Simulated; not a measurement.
# Pd4Ce2, a composed functional: a self-consistent calculation at fixed positions

Program: an electronic-structure code (development build), plane waves with its own PAW datasets. The cell is strained, with displaced atoms. It was generated, and needn't be a real material.

## Input

Lengths are in Å, energies in eV and positions fractional. Keys for the starting density, mixing and convergence are left out.

```yaml
crystal:
  lattice:
    - [-2.179817, 2.047427, 5.028628]
    - [4.19597, -0.026029, -0.057855]
    - [2.127759, 6.147347, -5.05264]
  atoms:
    - { symbol: Pd, position: [0.116306, 0.285502, 0.627344] }
    - { symbol: Pd, position: [0.670791, 0.241281, 0.133836] }
    - { symbol: Pd, position: [0.359291, 0.751225, 0.869296] }
    - { symbol: Pd, position: [0.895591, 0.761024, 0.36188] }
    - { symbol: Ce, position: [0.958283, 0.9745, 0.995322] }
    - { symbol: Ce, position: [0.522485, 0.007845, 0.492268] }
kpoints:
  mp_grid: { grid: [4, 5, 3], shift: [0.5, 0.5, 0.5] }
magnetization:
  spin_polarized: false
scf:
  occupations: { method: cold, width: 0.2748 }
hamiltonian:
  pseudopotentials: { kind: paw }
  xc: { exchange: r2scan, correlation: pbesol }
basis:
  ecutwfc: 500
```

## Result

- Free energy: -41175.9866 eV per cell, -6862.6644 eV per atom (its zero depends on the PAW datasets)
- Energy extrapolated to zero smearing: -41175.8817 eV per cell
- Valence electrons: 96
- k-points at the start of the run: 30
- Spin: not polarised

Electrons near each atom are the smooth valence density's integral over a sphere (radii in Å: Pd 1.40, Ce 1.40). The spheres may overlap, only waves up to 11 Å⁻¹ are summed, and the values aren't ionic charges.

| Atom | Electrons |
|---|---|
| Pd 1 | 17.14 |
| Pd 2 | 17.18 |
| Pd 3 | 17.11 |
| Pd 4 | 17.19 |
| Ce 5 | 9.19 |
| Ce 6 | 9.16 |

Long-wave Fourier components of the smooth valence density, as its integral over the cell times exp(-iG·r), in electrons:

| h k l | d, Å | Re | Im |
|---|---|---|---|
| 0 0 1 | 7.599 | 0.11 | -1.18 |
| 1 0 0 | 5.159 | 6.44 | 4.04 |
| 1 0 -1 | 5.004 | -45.0 | 5.11 |
| 1 -1 -1 | 3.907 | 13.9 | 0.58 |
| 0 1 0 | 3.831 | 11.3 | 1.03 |
| 0 0 2 | 3.800 | 7.29 | 0.83 |
| 1 0 1 | 3.784 | 17.3 | 0.52 |
| 1 -1 0 | 3.704 | -7.20 | 5.62 |
| 0 1 1 | 3.635 | 1.71 | -1.43 |
| 1 0 -2 | 3.606 | -5.71 | 2.62 |
| 1 -1 -2 | 3.284 | -6.53 | -1.21 |
| 0 1 -1 | 3.241 | 1.98 | 4.81 |
| 1 -1 1 | 2.950 | -35.6 | -0.03 |
| 0 1 2 | 2.913 | -36.4 | 2.84 |

This state isn't known to be the ground state.
